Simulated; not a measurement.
# Eu8As6, a composed functional: a self-consistent calculation at fixed positions

Program: an electronic-structure code (development build), plane waves with its own PAW datasets. The cell is a slab in vacuum. It was generated, and needn't be a real material.

## Input

Lengths are in Å, energies in eV and positions fractional. Keys for the starting density, mixing and convergence are left out.

```yaml
crystal:
  lattice:
    - [13.221431, 0.0, 0.0]
    - [0.415618, -7.651589, 0.0]
    - [0.0, 0.0, 20.09687752]
  atoms:
    - { symbol: Eu, position: [0.071554, 0.103806, 0.42872981] }
    - { symbol: Eu, position: [0.739375, 0.918527, 0.46400262] }
    - { symbol: Eu, position: [0.336194, 0.271238, 0.46130737] }
    - { symbol: Eu, position: [0.675291, 0.268101, 0.54534877] }
    - { symbol: Eu, position: [0.978479, 0.811112, 0.53749917] }
    - { symbol: Eu, position: [0.56236, 0.592707, 0.42295128] }
    - { symbol: Eu, position: [0.87318, 0.42344, 0.4679951] }
    - { symbol: Eu, position: [0.346392, 0.705104, 0.49667118] }
    - { symbol: As, position: [0.915934, 0.156545, 0.55795791] }
    - { symbol: As, position: [0.137213, 0.436936, 0.50350329] }
    - { symbol: As, position: [0.507437, 0.007082, 0.49421132] }
    - { symbol: As, position: [0.744827, 0.617022, 0.54415005] }
    - { symbol: As, position: [0.20251, 0.986561, 0.57384436] }
    - { symbol: As, position: [0.468704, 0.464437, 0.57704872] }
kpoints:
  mp_grid: { grid: [2, 3, 1], shift: [0.0, 0.5, 0.0] }
magnetization:
  spin_polarized: false
scf:
  occupations: { method: fermi_dirac }
  lower_state_search: "off"
hamiltonian:
  pseudopotentials: { kind: paw }
  xc: { exchange: rpbe, correlation: pbe }
efield:
  axis: 3
  dipole_correction: true
basis:
  ecutwfc: 420
```

## Result

- Free energy: -99337.5890 eV per cell, -7095.5421 eV per atom (its zero depends on the PAW datasets)
- Energy extrapolated to zero smearing: -99334.2165 eV per cell
- Valence electrons: 226
- k-points at the start of the run: 4
- Spin: not polarised

Electrons near each atom are the smooth valence density's integral over a sphere (radii in Å: Eu 1.40, As 1.40). The spheres may overlap, only waves up to 11 Å⁻¹ are summed, and the values aren't ionic charges.

| Atom | Electrons |
|---|---|
| Eu 1 | 14.71 |
| Eu 2 | 14.77 |
| Eu 3 | 14.69 |
| Eu 4 | 14.76 |
| Eu 5 | 14.72 |
| Eu 6 | 14.70 |
| Eu 7 | 14.85 |
| Eu 8 | 14.71 |
| As 9 | 14.00 |
| As 10 | 13.80 |
| As 11 | 13.87 |
| As 12 | 14.10 |
| As 13 | 13.67 |
| As 14 | 13.82 |

Long-wave Fourier components of the smooth valence density, as its integral over the cell times exp(-iG·r), in electrons:

| h k l | d, Å | Re | Im |
|---|---|---|---|
| 0 0 1 | 20.097 | -212 | 5.10 |
| 1 0 0 | 13.202 | -2.06 | 11.1 |
| 1 0 1 | 11.034 | 0.42 | -8.00 |
| 1 0 -1 | 11.034 | 2.49 | -13.6 |
| 0 0 2 | 10.048 | 174 | -9.50 |
| 1 0 2 | 7.996 | 2.79 | 4.36 |
| 1 0 -2 | 7.996 | -2.81 | 15.4 |
| 0 1 0 | 7.652 | -4.48 | -12.2 |
| 0 1 1 | 7.151 | 4.72 | 11.7 |
| 0 1 -1 | 7.151 | 3.78 | 10.1 |
| 1 1 0 | 6.782 | 17.5 | -19.5 |
| 0 0 3 | 6.699 | -123 | 12.3 |
| 2 0 0 | 6.601 | 4.06 | 3.49 |
| 1 -1 0 | 6.470 | 29.1 | 2.57 |

This state isn't known to be the ground state.
